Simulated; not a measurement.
# O8PrClBi4NdI, PBE: a self-consistent calculation at fixed positions

Program: an electronic-structure code (development build), plane waves with its own PAW datasets. The cell is a stack of two films. It was generated, and needn't be a real material.

## Input

Lengths are in Å, energies in eV and positions fractional. Keys for the starting density, mixing and convergence are left out.

```yaml
crystal:
  lattice:
    - [4.114071, -0.088602, 0.029748]
    - [-0.21851, 9.754284, -0.107816]
    - [0.062084, -0.091239, 8.549124]
  atoms:
    - { symbol: O, position: [0.968217, 0.460165, 0.247042] }
    - { symbol: O, position: [0.523102, 0.543762, 0.033422] }
    - { symbol: O, position: [0.993012, 0.731305, 0.362361] }
    - { symbol: O, position: [0.469901, 0.816617, 0.174967] }
    - { symbol: Pr, position: [0.519284, 0.610204, 0.313696] }
    - { symbol: Cl, position: [0.484064, 0.184149, 0.088755] }
    - { symbol: Bi, position: [0.018088, 0.290215, 0.411777] }
    - { symbol: Bi, position: [0.992046, 0.915207, 0.223187] }
    - { symbol: Bi, position: [0.769696, 0.524624, 0.583241] }
    - { symbol: Bi, position: [0.811587, 0.059955, 0.583975] }
    - { symbol: Nd, position: [0.299549, 0.831317, 0.833809] }
    - { symbol: I, position: [0.272978, 0.301427, 0.852008] }
    - { symbol: O, position: [0.33831, 0.650283, 0.578895] }
    - { symbol: O, position: [0.799076, 0.658174, 0.816933] }
    - { symbol: O, position: [0.287037, 0.939728, 0.60599] }
    - { symbol: O, position: [0.813521, 0.962343, 0.829528] }
kpoints:
  mp_grid: { grid: [5, 2, 2], shift: [0.5, 0.0, 0.0] }
magnetization:
  spin_polarized: false
scf:
  occupations: { method: fermi_dirac }
  lower_state_search: "off"
hamiltonian:
  pseudopotentials: { kind: paw }
  xc: pbe
basis:
  ecutwfc: 420
```

## Result

- Free energy: -76977.0977 eV per cell, -4811.0686 eV per atom (its zero depends on the PAW datasets)
- Energy extrapolated to zero smearing: -76976.6184 eV per cell
- Valence electrons: 159
- k-points at the start of the run: 12
- Spin: not polarised

Electrons near each atom are the smooth valence density's integral over a sphere (radii in Å: O 0.95, Pr 1.40, Cl 1.28, Bi 1.40, Nd 1.40, I 1.40). The spheres may overlap, only waves up to 11 Å⁻¹ are summed, and the values aren't ionic charges.

| Atom | Electrons |
|---|---|
| O 1 | 5.47 |
| O 2 | 5.27 |
| O 3 | 5.60 |
| O 4 | 5.58 |
| Pr 5 | 10.50 |
| Cl 6 | 6.14 |
| Bi 7 | 12.83 |
| Bi 8 | 12.69 |
| Bi 9 | 12.79 |
| Bi 10 | 12.68 |
| Nd 11 | 11.38 |
| I 12 | 14.93 |
| O 13 | 5.54 |
| O 14 | 5.40 |
| O 15 | 5.56 |
| O 16 | 5.53 |

Long-wave Fourier components of the smooth valence density, as its integral over the cell times exp(-iG·r), in electrons:

| h k l | d, Å | Re | Im |
|---|---|---|---|
| 0 1 0 | 9.746 | -2.84 | 12.6 |
| 0 0 1 | 8.547 | -15.8 | 2.71 |
| 0 1 -1 | 6.495 | 0.46 | -6.57 |
| 0 1 1 | 6.359 | 12.3 | 6.67 |
| 0 2 0 | 4.873 | 1.83 | 6.56 |
| 0 0 2 | 4.274 | -12.9 | 6.88 |
| 0 2 -1 | 4.272 | -13.7 | 13.3 |
| 0 2 1 | 4.195 | -10.5 | 17.0 |
| 1 0 0 | 4.111 | 8.08 | -0.01 |
| 0 1 -2 | 3.945 | -13.7 | -6.93 |
| 0 1 2 | 3.884 | -1.68 | -27.9 |
| 1 -1 0 | 3.848 | 14.1 | 6.10 |
| 1 1 0 | 3.730 | 6.17 | -13.2 |
| 1 0 1 | 3.725 | -14.7 | -23.0 |

This state isn't known to be the ground state.
